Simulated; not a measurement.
# GeCl, PBE: a self-consistent calculation at fixed positions

Program: an electronic-structure code (development build), plane waves with its own PAW datasets. The cell is a known structure type with other elements put in, at an estimated volume. It was generated, and needn't be a real material.

## Input

Lengths are in Å, energies in eV and positions fractional. Keys for the starting density, mixing and convergence are left out.

```yaml
crystal:
  lattice:
    - [0.0, 3.792919, 0.0]
    - [3.792919, 0.0, 0.0]
    - [1.896459, 1.896459, -2.986495]
  atoms:
    - { symbol: Ge, position: [0.427, 0.427, 0.146] }
    - { symbol: Cl, position: [0.0, 0.0, 0.0] }
kpoints:
  mp_grid: { grid: [6, 6, 6], shift: [0.0, 0.0, 0.0] }
magnetization:
  spin_polarized: false
scf:
  occupations: { method: fermi_dirac }
  lower_state_search: "off"
hamiltonian:
  pseudopotentials: { kind: paw }
  xc: pbe
basis:
  ecutwfc: 420
```

## Result

- Free energy: -5373.8362 eV per cell, -2686.9181 eV per atom (its zero depends on the PAW datasets)
- Energy extrapolated to zero smearing: -5373.8101 eV per cell
- Valence electrons: 21
- k-points at the start of the run: 30
- Spin: not polarised

Electrons near each atom are the smooth valence density's integral over a sphere (radii in Å: Ge 1.40, Cl 1.28). The spheres may overlap, only waves up to 11 Å⁻¹ are summed, and the values aren't ionic charges.

| Atom | Electrons |
|---|---|
| Ge 1 | 12.49 |
| Cl 2 | 6.20 |

Long-wave Fourier components of the smooth valence density, as its integral over the cell times exp(-iG·r), in electrons:

| h k l | d, Å | Re | Im |
|---|---|---|---|
| 0 1 0 | 3.202 | -5.14 | -4.37 |
| 0 1 1 | 3.202 | -5.14 | 4.37 |
| 1 0 0 | 3.202 | -5.14 | -4.37 |
| 1 0 1 | 3.202 | -5.14 | 4.37 |
| 0 0 1 | 2.986 | 9.26 | -7.55 |
| 1 -1 0 | 2.682 | 11.9 | 0.00 |
| 1 1 1 | 2.682 | 11.9 | 0.00 |
| 1 -1 1 | 1.996 | 5.83 | -5.79 |
| 1 -1 -1 | 1.996 | 5.83 | 5.79 |
| 1 1 0 | 1.996 | 5.83 | 5.79 |
| 1 1 2 | 1.996 | 5.83 | -5.79 |
| 0 2 1 | 1.897 | 8.15 | 0.00 |
| 2 0 1 | 1.897 | 8.15 | 0.00 |
| 0 1 2 | 1.763 | -0.47 | 6.45 |

This state isn't known to be the ground state.
